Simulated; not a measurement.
# LiAl2O6Pb, PBE: a self-consistent calculation at fixed positions

Program: an electronic-structure code (development build), plane waves with its own PAW datasets. The cell is a known structure type with other elements put in, at an estimated volume. It was generated, and needn't be a real material.

## Input

Lengths are in Å, energies in eV and positions fractional. Keys for the starting density, mixing and convergence are left out.

```yaml
crystal:
  lattice:
    - [5.247369, 0.0, 0.0]
    - [-2.623685, 4.544359, 0.0]
    - [0.0, 0.0, 7.363446]
  atoms:
    - { symbol: Li, position: [0.0, 0.0, 0.0] }
    - { symbol: Al, position: [0.3333, 0.6667, 0.0] }
    - { symbol: Al, position: [0.6667, 0.3333, 0.0] }
    - { symbol: O, position: [0.0, 0.63615, 0.1334] }
    - { symbol: O, position: [0.36385, 0.36385, 0.1334] }
    - { symbol: O, position: [0.63615, 0.0, 0.1334] }
    - { symbol: O, position: [0.36385, 0.0, 0.8666] }
    - { symbol: O, position: [0.63615, 0.63615, 0.8666] }
    - { symbol: O, position: [0.0, 0.36385, 0.8666] }
    - { symbol: Pb, position: [0.0, 0.0, 0.5] }
kpoints:
  mp_grid: { grid: [4, 4, 3], shift: [0.0, 0.0, 0.5] }
magnetization:
  spin_polarized: false
scf:
  occupations: { method: fermi_dirac }
  lower_state_search: "off"
hamiltonian:
  pseudopotentials: { kind: paw }
  xc: pbe
basis:
  ecutwfc: 420
```

## Result

- Free energy: -16589.1740 eV per cell, -1658.9174 eV per atom (its zero depends on the PAW datasets)
- Energy extrapolated to zero smearing: -16588.9429 eV per cell
- Valence electrons: 59
- k-points at the start of the run: 17
- Spin: not polarised

Electrons near each atom are the smooth valence density's integral over a sphere (radii in Å: Li 1.40, Al 1.40, O 0.95, Pb 1.40). The spheres may overlap, only waves up to 11 Å⁻¹ are summed, and the values aren't ionic charges.

| Atom | Electrons |
|---|---|
| Li 1 | 3.18 |
| Al 2 | 3.43 |
| Al 3 | 3.43 |
| O 4 | 5.56 |
| O 5 | 5.56 |
| O 6 | 5.56 |
| O 7 | 5.56 |
| O 8 | 5.56 |
| O 9 | 5.56 |
| Pb 10 | 11.56 |

Long-wave Fourier components of the smooth valence density, as its integral over the cell times exp(-iG·r), in electrons:

| h k l | d, Å | Re | Im |
|---|---|---|---|
| 0 0 1 | 7.363 | 18.4 | 0.00 |
| 1 0 0 | 4.544 | 7.63 | 0.00 |
| 0 1 0 | 4.544 | 7.63 | 0.00 |
| 1 -1 0 | 4.544 | 7.63 | 0.00 |
| 1 0 1 | 3.867 | -10.0 | 0.00 |
| 1 0 -1 | 3.867 | -10.0 | 0.00 |
| 0 1 1 | 3.867 | -10.0 | 0.00 |
| 0 1 -1 | 3.867 | -10.0 | 0.00 |
| 1 -1 1 | 3.867 | -10.0 | 0.00 |
| 1 -1 -1 | 3.867 | -10.0 | 0.00 |
| 0 0 2 | 3.682 | 8.90 | 0.00 |
| 1 0 2 | 2.861 | 8.85 | 0.00 |
| 1 0 -2 | 2.861 | 8.85 | 0.00 |
| 0 1 2 | 2.861 | 8.85 | 0.00 |

This state isn't known to be the ground state.
